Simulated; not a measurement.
# Rh2, r2SCAN: a self-consistent calculation at fixed positions

Program: an electronic-structure code (development build), plane waves with its own PAW datasets. The cell is a known structure type with other elements put in, then strained and with its atoms displaced. It was generated, and needn't be a real material.

## Input

Lengths are in Å, energies in eV and positions fractional. Keys for the starting density, mixing and convergence are left out.

```yaml
crystal:
  lattice:
    - [3.025973, -0.000417, 0.012058]
    - [-1.513348, 2.619424, -0.013171]
    - [0.019576, -0.01339, 4.894184]
  atoms:
    - { symbol: Rh, position: [0.372429, 0.665721, 0.199939] }
    - { symbol: Rh, position: [0.795855, 0.444901, 0.698382] }
kpoints:
  mp_grid: { grid: [7, 7, 4], shift: [0.5, 0.5, 0.0] }
magnetization:
  spin_polarized: false
scf:
  occupations: { method: gaussian, width: 0.0248 }
  lower_state_search: "off"
hamiltonian:
  pseudopotentials: { kind: paw }
  xc: r2scan
basis:
  ecutwfc: 500
```

## Result

- Free energy: -12828.4519 eV per cell, -6414.2259 eV per atom (its zero depends on the PAW datasets)
- Energy extrapolated to zero smearing: -12828.4507 eV per cell
- Valence electrons: 34
- k-points at the start of the run: 99
- Spin: not polarised

Electrons near each atom are the smooth valence density's integral over a sphere (radii in Å: Rh 1.40). The spheres may overlap, only waves up to 11 Å⁻¹ are summed, and the values aren't ionic charges.

| Atom | Electrons |
|---|---|
| Rh 1 | 15.80 |
| Rh 2 | 15.80 |

Long-wave Fourier components of the smooth valence density, as its integral over the cell times exp(-iG·r), in electrons:

| h k l | d, Å | Re | Im |
|---|---|---|---|
| 0 0 1 | 4.894 | -0.13 | -0.04 |
| 1 -1 0 | 2.620 | -8.08 | 1.48 |
| 1 0 0 | 2.620 | -3.84 | 2.24 |
| 0 1 0 | 2.619 | -13.6 | 4.91 |
| 0 0 2 | 2.447 | -14.0 | -10.4 |
| 1 -1 1 | 2.320 | 14.6 | 2.03 |
| 0 1 -1 | 2.314 | -8.13 | 6.40 |
| 1 0 1 | 2.314 | -15.5 | 3.28 |
| 1 0 -1 | 2.306 | 10.4 | -11.8 |
| 0 1 1 | 2.304 | 10.4 | -0.29 |
| 1 -1 -1 | 2.301 | -12.7 | 6.97 |
| 1 -1 2 | 1.797 | 4.31 | 2.12 |
| 0 1 -2 | 1.793 | 4.76 | -7.21 |
| 1 0 2 | 1.792 | 2.78 | 0.31 |

This state isn't known to be the ground state.
